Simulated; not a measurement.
# Mg2C2O6S, PBE: a self-consistent calculation at fixed positions

Program: an electronic-structure code (development build), plane waves with its own PAW datasets. The cell is a crystal's, with a point defect. It was generated, and needn't be a real material.

## Input

Lengths are in Å, energies in eV and positions fractional. Keys for the starting density, mixing and convergence are left out.

```yaml
crystal:
  lattice:
    - [4.995043, 0.048951, 0.028409]
    - [-2.455129, 4.360617, -0.079833]
    - [-2.452721, 1.355405, 5.110096]
  atoms:
    - { symbol: Mg, position: [0.006232, 0.003163, 0.002788] }
    - { symbol: Mg, position: [0.509779, 0.506758, 0.500343] }
    - { symbol: C, position: [0.254334, 0.747349, 0.754143] }
    - { symbol: C, position: [0.739135, 0.249091, 0.245145] }
    - { symbol: O, position: [0.521239, 0.754334, 0.743606] }
    - { symbol: O, position: [0.24896, 0.028982, 0.747975] }
    - { symbol: O, position: [0.976465, 0.476921, 0.74603] }
    - { symbol: O, position: [0.469222, 0.247111, 0.2536] }
    - { symbol: O, position: [0.756458, 0.974527, 0.252123] }
    - { symbol: O, position: [0.021175, 0.525835, 0.247879] }
    - { symbol: S, position: [0.940956, 0.119394, 0.560721] }
kpoints:
  mp_grid: { grid: [4, 4, 4], shift: [0.5, 0.5, 0.5] }
magnetization:
  spin_polarized: false
scf:
  occupations: { method: fermi_dirac }
  lower_state_search: "off"
hamiltonian:
  pseudopotentials: { kind: paw }
  xc: pbe
basis:
  ecutwfc: 420
```

## Result

- Free energy: -8648.6312 eV per cell, -786.2392 eV per atom (its zero depends on the PAW datasets)
- Energy extrapolated to zero smearing: -8648.5859 eV per cell
- Valence electrons: 70
- k-points at the start of the run: 32
- Spin: not polarised

Electrons near each atom are the smooth valence density's integral over a sphere (radii in Å: Mg 1.40, C 1.06, O 0.95, S 1.32). The spheres may overlap, only waves up to 11 Å⁻¹ are summed, and the values aren't ionic charges.

| Atom | Electrons |
|---|---|
| Mg 1 | 9.17 |
| Mg 2 | 9.07 |
| C 3 | 5.00 |
| C 4 | 5.31 |
| O 5 | 5.87 |
| O 6 | 6.00 |
| O 7 | 5.80 |
| O 8 | 5.87 |
| O 9 | 5.86 |
| O 10 | 5.82 |
| S 11 | 6.75 |

Long-wave Fourier components of the smooth valence density, as its integral over the cell times exp(-iG·r), in electrons:

| h k l | d, Å | Re | Im |
|---|---|---|---|
| 0 0 1 | 5.144 | -4.47 | 1.35 |
| 0 1 0 | 4.251 | 2.76 | -2.52 |
| 1 0 0 | 4.205 | 3.66 | 1.44 |
| 1 -1 -1 | 4.117 | 0.39 | -3.52 |
| 1 0 -1 | 3.815 | 1.27 | -2.99 |
| 1 -1 0 | 3.800 | 5.15 | 2.88 |
| 0 1 1 | 3.761 | 1.98 | 2.52 |
| 0 1 -1 | 2.942 | 21.6 | 0.69 |
| 1 0 1 | 2.887 | 21.4 | -1.04 |
| 1 -1 -2 | 2.837 | 22.1 | 2.19 |
| 0 0 2 | 2.572 | -12.5 | -2.02 |
| 1 1 0 | 2.544 | 7.76 | -1.44 |
| 1 -1 1 | 2.539 | -1.93 | -1.76 |
| 1 0 -2 | 2.528 | 0.61 | 2.25 |

This state isn't known to be the ground state.
